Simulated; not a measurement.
# Fe8Er4, RPBE +U: a self-consistent calculation at fixed positions

Program: an electronic-structure code (development build), plane waves with its own PAW datasets. The cell is a known structure type with other elements put in, at an estimated volume. It was generated, and needn't be a real material.

## Input

Lengths are in Å, energies in eV and positions fractional. Keys for the starting density, mixing and convergence are left out.

```yaml
crystal:
  lattice:
    - [2.60971371, 4.52015732, 0.0]
    - [-2.60971371, 4.52015732, 0.0]
    - [0.0, 0.0, 8.52048619]
  atoms:
    - { symbol: Fe, position: [0.0, 0.0, 0.0] }
    - { symbol: Fe, position: [0.0, 0.0, 0.5] }
    - { symbol: Fe, position: [0.833, 0.833, 0.25] }
    - { symbol: Fe, position: [0.167, 0.666, 0.75] }
    - { symbol: Fe, position: [0.334, 0.833, 0.25] }
    - { symbol: Fe, position: [0.167, 0.167, 0.75] }
    - { symbol: Fe, position: [0.833, 0.334, 0.25] }
    - { symbol: Fe, position: [0.666, 0.167, 0.75] }
    - { symbol: Er, position: [0.3333, 0.3334, 0.063] }
    - { symbol: Er, position: [0.6666, 0.6667, 0.563] }
    - { symbol: Er, position: [0.3333, 0.3334, 0.437] }
    - { symbol: Er, position: [0.6667, 0.6667, 0.937] }
kpoints:
  mp_grid: { grid: [4, 4, 2], shift: [0.0, 0.0, 0.5] }
magnetization:
  spin_polarized: false
scf:
  occupations: { method: fermi_dirac, width: 0.0161 }
hamiltonian:
  pseudopotentials: { kind: paw }
  xc: rpbe
  hubbard:
    projectors: all-electron-ortho-atomic
    sites:
      - { species: Er, l: f, u_eff: 5.23 }
      - { species: Fe, l: d, u_eff: 5.1 }
basis:
  ecutwfc: 420
```

## Result

- Free energy: -84224.4399 eV per cell, -7018.7033 eV per atom (its zero depends on the PAW datasets)
- Energy extrapolated to zero smearing: -84224.4379 eV per cell
- Valence electrons: 216
- k-points at the start of the run: 16 (the crystal's symmetry wasn't imposed)
- Spin: not polarised

Electrons near each atom are the smooth valence density's integral over a sphere (radii in Å: Fe 1.40, Er 1.40). The spheres may overlap, only waves up to 11 Å⁻¹ are summed, and the values aren't ionic charges.

| Atom | Electrons |
|---|---|
| Fe 1 | 15.59 |
| Fe 2 | 15.59 |
| Fe 3 | 15.68 |
| Fe 4 | 15.67 |
| Fe 5 | 15.66 |
| Fe 6 | 15.68 |
| Fe 7 | 15.67 |
| Fe 8 | 15.66 |
| Er 9 | 20.21 |
| Er 10 | 20.21 |
| Er 11 | 20.21 |
| Er 12 | 20.21 |

Eigenvalues of the Hubbard occupation matrices (for one spin):

- Fe 1 3d: 0.11 0.49 0.92 0.94 0.95
- Fe 2 3d: 0.11 0.49 0.92 0.94 0.95
- Fe 3 3d: 0.10 0.69 0.85 0.91 0.91
- Fe 4 3d: 0.10 0.69 0.85 0.91 0.91
- Fe 5 3d: 0.07 0.73 0.81 0.92 0.93
- Fe 6 3d: 0.10 0.69 0.85 0.91 0.91
- Fe 7 3d: 0.10 0.69 0.85 0.91 0.91
- Fe 8 3d: 0.07 0.73 0.81 0.92 0.93
- Er 9 4f: 0.00 0.98 0.98 0.99 0.99 0.99 0.99
- Er 10 4f: 0.00 0.98 0.98 0.99 0.99 0.99 0.99
- Er 11 4f: 0.00 0.98 0.98 0.99 0.99 0.99 0.99
- Er 12 4f: 0.00 0.98 0.98 0.99 0.99 0.99 0.99

Long-wave Fourier components of the smooth valence density, as its integral over the cell times exp(-iG·r), in electrons:

| h k l | d, Å | Re | Im |
|---|---|---|---|
| 1 1 0 | 4.520 | 4.95 | 0.01 |
| 0 1 0 | 4.520 | 4.94 | 0.01 |
| 1 0 0 | 4.520 | 4.99 | -0.01 |
| 0 0 2 | 4.260 | -4.64 | 0.00 |
| 1 1 1 | 3.993 | -0.18 | 0.00 |
| 0 1 1 | 3.993 | 0.18 | 0.01 |
| 1 0 1 | 3.993 | 0.14 | 0.00 |
| 1 0 -1 | 3.993 | -0.12 | 0.01 |
| 1 1 2 | 3.100 | -9.20 | 0.00 |
| 1 1 -2 | 3.100 | -9.00 | 0.01 |
| 0 1 2 | 3.100 | -9.20 | 0.01 |
| 0 1 -2 | 3.100 | -9.01 | 0.01 |
| 1 0 2 | 3.100 | -9.25 | 0.00 |
| 1 0 -2 | 3.100 | -9.24 | -0.01 |

This state isn't known to be the ground state.
